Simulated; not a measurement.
# Ba2MnTeO6, PBE: a self-consistent calculation at fixed positions

Program: an electronic-structure code (development build), plane waves with its own PAW datasets. The cell is strained, with displaced atoms. It was generated, and needn't be a real material.

## Input

Lengths are in Å, energies in eV and positions fractional. Keys for the starting density, mixing and convergence are left out.

```yaml
crystal:
  lattice:
    - [-0.027156, 4.130068, 4.040371]
    - [4.122849, -0.019095, 4.032309]
    - [4.231978, 4.231136, -0.128224]
  atoms:
    - { symbol: Ba, position: [0.238301, 0.253122, 0.259462] }
    - { symbol: Ba, position: [0.749761, 0.735516, 0.725617] }
    - { symbol: Mn, position: [0.998636, 0.993437, 0.009905] }
    - { symbol: Te, position: [0.509361, 0.494951, 0.496697] }
    - { symbol: O, position: [0.739128, 0.254171, 0.271734] }
    - { symbol: O, position: [0.240751, 0.75046, 0.287357] }
    - { symbol: O, position: [0.264416, 0.751168, 0.741402] }
    - { symbol: O, position: [0.751645, 0.282107, 0.720608] }
    - { symbol: O, position: [0.253988, 0.268442, 0.747918] }
    - { symbol: O, position: [0.74719, 0.739904, 0.27029] }
kpoints:
  mp_grid: { grid: [4, 4, 4], shift: [0.5, 0.5, 0.0] }
magnetization:
  spin_polarized: false
scf:
  occupations: { method: fermi_dirac }
  lower_state_search: "off"
hamiltonian:
  pseudopotentials: { kind: paw }
  xc: pbe
basis:
  ecutwfc: 420
```

## Result

- Free energy: -26184.5452 eV per cell, -2618.4545 eV per atom (its zero depends on the PAW datasets)
- Energy extrapolated to zero smearing: -26184.3568 eV per cell
- Valence electrons: 87
- k-points at the start of the run: 32
- Spin: not polarised

Electrons near each atom are the smooth valence density's integral over a sphere (radii in Å: Ba 1.40, Mn 1.40, Te 1.40, O 0.95). The spheres may overlap, only waves up to 11 Å⁻¹ are summed, and the values aren't ionic charges.

| Atom | Electrons |
|---|---|
| Ba 1 | 7.38 |
| Ba 2 | 7.41 |
| Mn 3 | 14.24 |
| Te 4 | 14.89 |
| O 5 | 5.70 |
| O 6 | 5.66 |
| O 7 | 5.63 |
| O 8 | 5.70 |
| O 9 | 5.67 |
| O 10 | 5.70 |

Long-wave Fourier components of the smooth valence density, as the integral over the cell of the density times exp(-iG·r), in electrons:

| h k l | d, Å | Re | Im |
|---|---|---|---|
| 0 0 1 | 4.934 | -5.22 | -0.91 |
| 1 0 0 | 4.777 | 0.10 | 0.83 |
| 0 1 0 | 4.765 | -2.50 | 0.28 |
| 1 1 1 | 4.734 | 0.36 | 0.25 |
| 0 1 1 | 4.189 | 23.0 | -2.16 |
| 1 0 1 | 4.188 | 23.1 | -3.20 |
| 1 1 0 | 4.098 | 22.9 | -1.29 |
| 1 1 2 | 2.990 | 17.4 | 1.28 |
| 1 0 -1 | 2.978 | 16.9 | -0.39 |
| 0 1 -1 | 2.972 | 17.6 | 1.70 |
| 1 -1 0 | 2.934 | 16.8 | -2.12 |
| 2 1 1 | 2.888 | 16.4 | 1.18 |
| 1 2 1 | 2.883 | 16.2 | 1.44 |
| 0 1 2 | 2.564 | 1.32 | -0.92 |

This state isn't known to be the ground state. Spin polarisation was switched off, and a magnetic state may lie much lower.
